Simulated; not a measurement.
# Ba2BiInO6, PBE: a self-consistent calculation at fixed positions

Program: an electronic-structure code (development build), plane waves with its own PAW datasets. The cell is a known structure type with other elements put in, then strained and with its atoms displaced. It was generated, and needn't be a real material.

## Input

Lengths are in Å, energies in eV and positions fractional. Keys for the starting density, mixing and convergence are left out.

```yaml
crystal:
  lattice:
    - [-0.034142, 4.431554, 4.351928]
    - [4.433965, 0.063141, 4.254645]
    - [4.403058, 4.303363, 0.094049]
  atoms:
    - { symbol: Ba, position: [0.257115, 0.22955, 0.231262] }
    - { symbol: Ba, position: [0.734723, 0.760654, 0.723442] }
    - { symbol: Bi, position: [0.966432, 0.032147, 0.984959] }
    - { symbol: In, position: [0.471154, 0.498842, 0.502599] }
    - { symbol: O, position: [0.767507, 0.199153, 0.268245] }
    - { symbol: O, position: [0.2543, 0.764816, 0.271745] }
    - { symbol: O, position: [0.211276, 0.826688, 0.724598] }
    - { symbol: O, position: [0.835392, 0.233866, 0.688403] }
    - { symbol: O, position: [0.280882, 0.175957, 0.719538] }
    - { symbol: O, position: [0.760168, 0.761001, 0.214016] }
kpoints:
  mp_grid: { grid: [4, 4, 4], shift: [0.0, 0.5, 0.0] }
magnetization:
  spin_polarized: false
scf:
  occupations: { method: fermi_dirac, width: 0.1346 }
  lower_state_search: "off"
hamiltonian:
  pseudopotentials: { kind: paw }
  xc: pbe
basis:
  ecutwfc: 420
```

## Result

- Free energy: -33299.1109 eV per cell, -3329.9111 eV per atom (its zero depends on the PAW datasets)
- Energy extrapolated to zero smearing: -33299.0911 eV per cell
- Valence electrons: 84
- k-points at the start of the run: 32
- Spin: not polarised

Electrons near each atom are the smooth valence density's integral over a sphere (radii in Å: Ba 1.40, Bi 1.40, In 1.40, O 0.95). The spheres may overlap, only waves up to 11 Å⁻¹ are summed, and the values aren't ionic charges.

| Atom | Electrons |
|---|---|
| Ba 1 | 7.36 |
| Ba 2 | 7.34 |
| Bi 3 | 13.47 |
| In 4 | 11.50 |
| O 5 | 5.64 |
| O 6 | 5.64 |
| O 7 | 5.61 |
| O 8 | 5.71 |
| O 9 | 5.65 |
| O 10 | 5.63 |

Long-wave Fourier components of the smooth valence density, as its integral over the cell times exp(-iG·r), in electrons:

| h k l | d, Å | Re | Im |
|---|---|---|---|
| 1 0 0 | 5.113 | 4.07 | -0.13 |
| 1 1 1 | 5.061 | 2.92 | 0.17 |
| 0 1 0 | 4.958 | 10.4 | -1.91 |
| 0 0 1 | 4.913 | -3.50 | 0.76 |
| 0 1 1 | 4.435 | 18.0 | 2.82 |
| 1 0 1 | 4.332 | 18.4 | 6.23 |
| 1 1 0 | 4.253 | 18.5 | -2.51 |
| 1 -1 0 | 3.122 | 14.5 | 3.06 |
| 2 1 1 | 3.105 | 13.7 | 10.0 |
| 1 1 2 | 3.076 | 12.3 | 9.31 |
| 1 0 -1 | 3.070 | 11.9 | 1.12 |
| 1 2 1 | 3.069 | 15.8 | -2.38 |
| 0 1 -1 | 2.970 | 11.7 | -2.39 |
| 1 -1 -1 | 2.681 | -0.74 | -0.29 |

This state isn't known to be the ground state.
